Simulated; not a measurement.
# HSr, B3LYP: a self-consistent calculation at fixed positions

Program: an electronic-structure code (development build), plane waves with its own PAW datasets. The system is an isolated atom, molecule or cluster in a periodic box.

## Input

Lengths are in Å, energies in eV and positions fractional. Keys for the starting density, mixing and convergence are left out.

```yaml
crystal:
  lattice:
    - [10.913368, 0.0, 0.0]
    - [0.0, 10.913368, 0.0]
    - [0.0, 0.0, 10.913368]
  atoms:
    - { symbol: H, position: [0.5, 0.5, 0.387734148], spin: 1.0 }
    - { symbol: Sr, position: [0.5, 0.5, 0.612265852] }
kpoints:
  mp_grid: { grid: [1, 1, 1], shift: [0, 0, 0] }
magnetization:
  spin_polarized: true
scf:
  occupations: { method: fermi_dirac, width: 0.0118 }
hamiltonian:
  pseudopotentials: { kind: paw }
  xc: b3lyp
basis:
  ecutwfc: 420
```

## Result

- Free energy: -3570.2929 eV per cell, -1785.1464 eV per atom (its zero depends on the PAW datasets)
- Valence electrons: 11
- k-points at the start of the run: 1
- Spin: collinear
- Total spin moment of the cell: about 1.0 μB

Electrons near each atom are the smooth valence density's integral over a sphere (radii in Å: H 0.66, Sr 1.40). The spheres may overlap, only waves up to 11 Å⁻¹ are summed, and the values aren't ionic charges. The spin moments are the program's own, from other spheres that don't overlap.

| Atom | Electrons | Spin moment, μB |
|---|---|---|
| H 1 | 0.58 | 0.12 |
| Sr 2 | 7.89 | 0.05 |

Long-wave Fourier components of the smooth valence density, as its integral over the cell times exp(-iG·r), in electrons:

| h k l | d, Å | Re | Im |
|---|---|---|---|
| 0 0 1 | 10.913 | -7.68 | 4.86 |
| 0 1 0 | 10.913 | -10.2 | 0.00 |
| 1 0 0 | 10.913 | -10.2 | 0.00 |
| 0 1 1 | 7.717 | 7.21 | -4.49 |
| 0 1 -1 | 7.717 | 7.21 | 4.49 |
| 1 0 1 | 7.717 | 7.21 | -4.49 |
| 1 0 -1 | 7.717 | 7.21 | 4.49 |
| 1 1 0 | 7.717 | 9.53 | 0.00 |
| 1 -1 0 | 7.717 | 9.53 | 0.00 |
| 1 1 1 | 6.301 | -6.79 | 4.19 |
| 1 1 -1 | 6.301 | -6.79 | -4.19 |
| 1 -1 1 | 6.301 | -6.79 | 4.19 |
| 1 -1 -1 | 6.301 | -6.79 | -4.19 |
| 0 0 2 | 5.457 | 1.22 | -5.89 |

This state isn't known to be the ground state.
